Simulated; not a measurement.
# O2S2La2Cu2, r2SCAN +U: a self-consistent calculation at fixed positions

Program: an electronic-structure code (development build), plane waves with its own PAW datasets. The cell matches entry 1532334 of the Crystallography Open Database, at 1.043 times its volume per atom.

## Input

Lengths are in Å, energies in eV and positions fractional. Keys for the starting density, mixing and convergence are left out.

```yaml
crystal:
  lattice:
    - [4.05231246, 0.0, 0.0]
    - [0.0, 4.05231246, 0.0]
    - [0.0, 0.0, 8.63691905]
  atoms:
    - { symbol: O, position: [0.25, 0.75, 0.0] }
    - { symbol: O, position: [0.75, 0.25, 0.0] }
    - { symbol: S, position: [0.25, 0.25, 0.661] }
    - { symbol: S, position: [0.75, 0.75, 0.339] }
    - { symbol: La, position: [0.25, 0.25, 0.1478] }
    - { symbol: La, position: [0.75, 0.75, 0.8522] }
    - { symbol: Cu, position: [0.25, 0.75, 0.5] }
    - { symbol: Cu, position: [0.75, 0.25, 0.5] }
kpoints:
  mp_grid: { grid: [5, 5, 2], shift: [0.5, 0.5, 0.5] }
magnetization:
  spin_polarized: true
scf:
  occupations: { method: fermi_dirac }
hamiltonian:
  pseudopotentials: { kind: paw }
  xc: r2scan
  hubbard:
    projectors: all-electron-ortho-atomic
    sites: [{ species: Cu, l: d, u_eff: 5.33 }]
basis:
  ecutwfc: 500
```

## Result

- Free energy: -28752.7479 eV per cell, -3594.0935 eV per atom (its zero depends on the PAW datasets)
- Energy extrapolated to zero smearing: -28752.7479 eV per cell
- Valence electrons: 84
- k-points at the start of the run: 6
- Spin: collinear, with every site's spin moment under 0.01 μB

Electrons near each atom are the smooth valence density's integral over a sphere (radii in Å: O 0.95, S 1.32, La 1.40, Cu 1.40). The spheres may overlap, only waves up to 11 Å⁻¹ are summed, and the values aren't ionic charges.

| Atom | Electrons |
|---|---|
| O 1 | 5.74 |
| O 2 | 5.74 |
| S 3 | 5.40 |
| S 4 | 5.40 |
| La 5 | 8.23 |
| La 6 | 8.23 |
| Cu 7 | 18.49 |
| Cu 8 | 18.49 |

Long-wave Fourier components of the smooth valence density, as its integral over the cell times exp(-iG·r), in electrons:

| h k l | d, Å | Re | Im |
|---|---|---|---|
| 0 0 1 | 8.637 | -19.3 | 0.00 |
| 0 0 2 | 4.319 | 36.7 | 0.00 |
| 0 1 1 | 3.669 | -2.53 | 0.00 |
| 0 1 -1 | 3.669 | 2.53 | 0.00 |
| 1 0 1 | 3.669 | -2.53 | 0.00 |
| 1 0 -1 | 3.669 | 2.53 | 0.00 |
| 0 1 2 | 2.955 | -12.1 | 0.00 |
| 0 1 -2 | 2.955 | 12.1 | 0.00 |
| 1 0 2 | 2.955 | -12.1 | 0.00 |
| 1 0 -2 | 2.955 | 12.1 | 0.00 |
| 0 0 3 | 2.879 | -22.0 | 0.00 |
| 1 1 0 | 2.865 | 25.3 | 0.00 |
| 1 -1 0 | 2.865 | -25.3 | 0.00 |
| 1 1 1 | 2.720 | -21.1 | 0.00 |

This state isn't known to be the ground state.
